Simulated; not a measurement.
# EuRh3Ga2, a composed functional: a self-consistent calculation at fixed positions

Program: an electronic-structure code (development build), plane waves with its own PAW datasets. The cell is a known structure type with other elements put in, at an estimated volume. It was generated, and needn't be a real material.

## Input

Lengths are in Å, energies in eV and positions fractional. Keys for the starting density, mixing and convergence are left out.

```yaml
crystal:
  lattice:
    - [6.121441, 0.0, 0.0]
    - [-3.060721, 5.301325, 0.0]
    - [0.0, 0.0, 3.120671]
  atoms:
    - { symbol: Eu, position: [0.0, 0.0, 0.0] }
    - { symbol: Rh, position: [0.5, 0.0, 0.5] }
    - { symbol: Rh, position: [0.5, 0.5, 0.5] }
    - { symbol: Rh, position: [0.0, 0.5, 0.5] }
    - { symbol: Ga, position: [0.3333, 0.6667, 0.0] }
    - { symbol: Ga, position: [0.6666, 0.3333, 0.0] }
kpoints:
  mp_grid: { grid: [4, 4, 6], shift: [0.0, 0.0, 0.0] }
magnetization:
  spin_polarized: false
scf:
  occupations: { method: gaussian, width: 0.0496 }
  lower_state_search: "off"
hamiltonian:
  pseudopotentials: { kind: paw }
  xc: { exchange: rpbe, correlation: pbe }
basis:
  ecutwfc: 420
```

## Result

- Free energy: -35580.8067 eV per cell, -5930.1345 eV per atom (its zero depends on the PAW datasets)
- Energy extrapolated to zero smearing: -35580.7948 eV per cell
- Valence electrons: 94
- k-points at the start of the run: 28
- Spin: not polarised

Electrons near each atom are the smooth valence density's integral over a sphere (radii in Å: Eu 1.40, Rh 1.40, Ga 1.40). The spheres may overlap, only waves up to 11 Å⁻¹ are summed, and the values aren't ionic charges.

| Atom | Electrons |
|---|---|
| Eu 1 | 14.72 |
| Rh 2 | 16.52 |
| Rh 3 | 16.52 |
| Rh 4 | 16.52 |
| Ga 5 | 13.01 |
| Ga 6 | 13.01 |

Long-wave Fourier components of the smooth valence density, as its integral over the cell times exp(-iG·r), in electrons:

| h k l | d, Å | Re | Im |
|---|---|---|---|
| 0 1 0 | 5.301 | -12.2 | 0.00 |
| 1 0 0 | 5.301 | -12.2 | 0.00 |
| 1 -1 0 | 5.301 | -12.2 | 0.00 |
| 0 0 1 | 3.121 | -4.75 | 0.00 |
| 1 -2 0 | 3.061 | 17.1 | 0.01 |
| 1 1 0 | 3.061 | 17.1 | 0.01 |
| 2 -1 0 | 3.061 | 17.1 | 0.01 |
| 0 1 1 | 2.689 | 9.85 | 0.00 |
| 0 1 -1 | 2.689 | 9.85 | 0.00 |
| 1 0 1 | 2.689 | 9.85 | 0.00 |
| 1 0 -1 | 2.689 | 9.85 | 0.00 |
| 1 -1 1 | 2.689 | 9.85 | 0.00 |
| 1 -1 -1 | 2.689 | 9.85 | 0.00 |
| 0 2 0 | 2.651 | 28.7 | 0.00 |

A later search on this cell and these settings reached a state 3.3 meV per atom lower, so the state above isn't the ground state.
